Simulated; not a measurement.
# FeF6Rb2Na, r2SCAN +U: a self-consistent calculation at fixed positions

Program: an electronic-structure code (development build), plane waves with its own PAW datasets. The cell is strained, with displaced atoms. It was generated, and needn't be a real material.

## Input

Lengths are in Å, energies in eV and positions fractional. Keys for the starting density, mixing and convergence are left out.

```yaml
crystal:
  lattice:
    - [0.04607, 4.330559, 4.359673]
    - [4.197213, 0.06138, 4.344363]
    - [4.194071, 4.312107, 0.064521]
  atoms:
    - { symbol: Fe, position: [0.982729, 0.993207, 0.967898] }
    - { symbol: F, position: [0.751067, 0.236683, 0.250529] }
    - { symbol: F, position: [0.228973, 0.760647, 0.208802] }
    - { symbol: F, position: [0.202425, 0.797079, 0.766012] }
    - { symbol: F, position: [0.807498, 0.205217, 0.785317] }
    - { symbol: F, position: [0.225528, 0.203253, 0.807535] }
    - { symbol: F, position: [0.702719, 0.784611, 0.25841] }
    - { symbol: Rb, position: [0.237263, 0.253719, 0.267915] }
    - { symbol: Rb, position: [0.731537, 0.794952, 0.74231] }
    - { symbol: Na, position: [0.523907, 0.494299, 0.470613] }
kpoints:
  mp_grid: { grid: [4, 4, 4], shift: [0.0, 0.5, 0.5] }
magnetization:
  spin_polarized: true
scf:
  occupations: { method: gaussian, width: 0.0909 }
hamiltonian:
  pseudopotentials: { kind: paw }
  xc: r2scan
  hubbard:
    projectors: all-electron-ortho-atomic
    sites: [{ species: Fe, l: d, u_eff: 1.67 }]
basis:
  ecutwfc: 500
```

## Result

- Free energy: -17397.4142 eV per cell, -1739.7414 eV per atom (its zero depends on the PAW datasets)
- Energy extrapolated to zero smearing: -17397.4142 eV per cell
- Valence electrons: 85
- k-points at the start of the run: 32
- Spin: collinear
- Total spin moment of the cell: about 5.0 μB

Electrons near each atom are the smooth valence density's integral over a sphere (radii in Å: Fe 1.40, F 0.96, Rb 1.40, Na 1.40). The spheres may overlap, only waves up to 11 Å⁻¹ are summed, and the values aren't ionic charges. The spin moments are the program's own, from other spheres that don't overlap.

| Atom | Electrons | Spin moment, μB |
|---|---|---|
| Fe 1 | 17.65 | 3.49 |
| F 2 | 6.74 | 0.04 |
| F 3 | 6.73 | 0.05 |
| F 4 | 6.86 | 0.16 |
| F 5 | 7.00 | 0.18 |
| F 6 | 6.73 | 0.09 |
| F 7 | 6.74 | 0.07 |
| Rb 8 | 7.47 | 0.00 |
| Rb 9 | 7.47 | 0.00 |
| Na 10 | 8.59 | 0.00 |

Eigenvalues of the Hubbard occupation matrices (spin up; spin down):

- Fe 1 3d: 0.98 0.99 0.99 0.99 0.99; 0.10 0.11 0.13 0.19 0.24

Long-wave Fourier components of the smooth valence density, as its integral over the cell times exp(-iG·r), in electrons:

| h k l | d, Å | Re | Im |
|---|---|---|---|
| 1 1 1 | 4.984 | 10.0 | 3.91 |
| 1 0 0 | 4.912 | 9.66 | 2.26 |
| 0 1 0 | 4.891 | 15.3 | 0.18 |
| 0 0 1 | 4.886 | 10.2 | 0.64 |
| 1 1 0 | 4.319 | 21.7 | -1.13 |
| 1 0 1 | 4.290 | 21.9 | 5.89 |
| 0 1 1 | 4.172 | 21.0 | 8.25 |
| 2 1 1 | 3.072 | 16.2 | 3.88 |
| 1 2 1 | 3.018 | 14.6 | 4.59 |
| 0 1 -1 | 3.016 | 16.7 | -7.74 |
| 1 1 2 | 3.006 | 14.7 | 5.31 |
| 1 0 -1 | 2.984 | 15.8 | -10.4 |
| 1 -1 0 | 2.976 | 15.9 | 3.10 |
| 2 2 1 | 2.619 | 6.72 | 4.47 |

This state isn't known to be the ground state.
